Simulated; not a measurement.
# Re2Ag2O8, r2SCAN: a self-consistent calculation at fixed positions

Program: an electronic-structure code (development build), plane waves with its own PAW datasets. The cell is a slab in vacuum. It was generated, and needn't be a real material.

## Input

Lengths are in Å, energies in eV and positions fractional. Keys for the starting density, mixing and convergence are left out.

```yaml
crystal:
  lattice:
    - [6.952442, 0.0, 0.0]
    - [1.630432, -5.089603, 0.0]
    - [0.0, 0.0, 15.779039]
  atoms:
    - { symbol: Re, position: [0.72182, 0.148344, 0.043834] }
    - { symbol: Re, position: [0.94722, 0.026909, 0.286411] }
    - { symbol: Ag, position: [0.13283, 0.440277, 0.133758] }
    - { symbol: Ag, position: [0.490121, 0.746591, 0.206224] }
    - { symbol: O, position: [0.789837, 0.330366, 0.117184] }
    - { symbol: O, position: [0.359845, 0.696196, 0.064218] }
    - { symbol: O, position: [0.870527, 0.809797, 0.017906] }
    - { symbol: O, position: [0.152272, 0.071873, 0.242515] }
    - { symbol: O, position: [0.839453, 0.884768, 0.21407] }
    - { symbol: O, position: [0.294143, 0.498286, 0.268726] }
    - { symbol: O, position: [0.751729, 0.342613, 0.306677] }
    - { symbol: O, position: [0.478358, 0.141943, 0.091235] }
kpoints:
  mp_grid: { grid: [3, 4, 1], shift: [0.5, 0.5, 0.0] }
magnetization:
  spin_polarized: false
scf:
  occupations: { method: fermi_dirac, width: 0.013 }
  lower_state_search: "off"
hamiltonian:
  pseudopotentials: { kind: paw }
  xc: r2scan
basis:
  ecutwfc: 500
```

## Result

- Free energy: -41497.6137 eV per cell, -3458.1345 eV per atom (its zero depends on the PAW datasets)
- Energy extrapolated to zero smearing: -41497.6049 eV per cell
- Valence electrons: 116
- k-points at the start of the run: 6
- Spin: not polarised

Electrons near each atom are the smooth valence density's integral over a sphere (radii in Å: Re 1.40, Ag 1.40, O 0.95). The spheres may overlap, only waves up to 11 Å⁻¹ are summed, and the values aren't ionic charges.

| Atom | Electrons |
|---|---|
| Re 1 | 14.53 |
| Re 2 | 15.07 |
| Ag 3 | 17.67 |
| Ag 4 | 17.67 |
| O 5 | 5.79 |
| O 6 | 5.25 |
| O 7 | 5.58 |
| O 8 | 5.80 |
| O 9 | 5.80 |
| O 10 | 5.29 |
| O 11 | 5.57 |
| O 12 | 5.55 |

Long-wave Fourier components of the smooth valence density, as the integral over the cell of the density times exp(-iG·r), in electrons:

| h k l | d, Å | Re | Im |
|---|---|---|---|
| 0 0 1 | 15.779 | 47.9 | -83.4 |
| 0 0 2 | 7.889 | -26.0 | -42.4 |
| 1 0 0 | 6.621 | 4.84 | 7.50 |
| 1 0 1 | 6.105 | -5.10 | 0.56 |
| 1 0 -1 | 6.105 | -2.63 | 9.60 |
| 0 0 3 | 5.260 | -4.31 | 2.74 |
| 0 1 0 | 5.090 | 3.99 | -2.94 |
| 1 0 2 | 5.072 | -10.6 | 17.7 |
| 1 0 -2 | 5.072 | 2.24 | 4.00 |
| 0 1 1 | 4.844 | -1.36 | -3.92 |
| 0 1 -1 | 4.844 | -2.43 | -1.35 |
| 1 1 0 | 4.805 | 14.6 | 6.59 |
| 1 1 1 | 4.597 | -8.32 | 1.27 |
| 1 1 -1 | 4.597 | 0.15 | 23.8 |

This state isn't known to be the ground state.
